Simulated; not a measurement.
# KRh2As2, a composed functional: a self-consistent calculation at fixed positions

Program: an electronic-structure code (development build), plane waves with its own PAW datasets. The cell is a known structure type with other elements put in, at an estimated volume. It was generated, and needn't be a real material.

## Input

Lengths are in Å, energies in eV and positions fractional. Keys for the starting density, mixing and convergence are left out.

```yaml
crystal:
  lattice:
    - [0.0, 3.954573, 0.0]
    - [3.954573, 0.0, 0.0]
    - [1.977286, 1.977286, -6.610978]
  atoms:
    - { symbol: K, position: [0.0, 0.0, 0.0] }
    - { symbol: Rh, position: [0.75, 0.25, 0.5] }
    - { symbol: Rh, position: [0.25, 0.75, 0.5] }
    - { symbol: As, position: [0.36, 0.36, 0.28] }
    - { symbol: As, position: [0.64, 0.64, 0.72] }
kpoints:
  mp_grid: { grid: [5, 5, 3], shift: [0.5, 0.5, 0.0] }
magnetization:
  spin_polarized: false
scf:
  occupations: { method: fermi_dirac, width: 0.0447 }
  lower_state_search: "off"
hamiltonian:
  pseudopotentials: { kind: paw }
  xc:
    exchange: { pbe: { weight: 1.0, kappa: 0.545, mu: 0.1193 } }
    correlation: pbesol
basis:
  ecutwfc: 420
```

## Result

- Free energy: -23801.3303 eV per cell, -4760.2661 eV per atom (its zero depends on the PAW datasets)
- Energy extrapolated to zero smearing: -23801.3251 eV per cell
- Valence electrons: 73
- k-points at the start of the run: 24
- Spin: not polarised

Electrons near each atom are the smooth valence density's integral over a sphere (radii in Å: K 1.40, Rh 1.40, As 1.40). The spheres may overlap, only waves up to 11 Å⁻¹ are summed, and the values aren't ionic charges.

| Atom | Electrons |
|---|---|
| K 1 | 7.87 |
| Rh 2 | 16.44 |
| Rh 3 | 16.44 |
| As 4 | 14.31 |
| As 5 | 14.31 |

Long-wave Fourier components of the smooth valence density, as its integral over the cell times exp(-iG·r), in electrons:

| h k l | d, Å | Re | Im |
|---|---|---|---|
| 0 0 1 | 6.611 | -28.1 | 0.00 |
| 0 1 0 | 3.789 | -8.58 | 0.00 |
| 0 1 1 | 3.789 | -8.58 | 0.00 |
| 1 0 0 | 3.789 | -8.58 | 0.00 |
| 1 0 1 | 3.789 | -8.58 | 0.00 |
| 0 0 2 | 3.305 | 8.51 | 0.00 |
| 0 1 2 | 2.943 | 22.2 | 0.00 |
| 0 1 -1 | 2.943 | 22.2 | 0.00 |
| 1 0 2 | 2.943 | 22.2 | 0.00 |
| 1 0 -1 | 2.943 | 22.2 | 0.00 |
| 1 -1 0 | 2.796 | 3.80 | 0.00 |
| 1 1 1 | 2.796 | 3.80 | 0.00 |
| 1 1 0 | 2.575 | 19.4 | 0.00 |
| 1 1 2 | 2.575 | 19.4 | 0.00 |

This state isn't known to be the ground state.
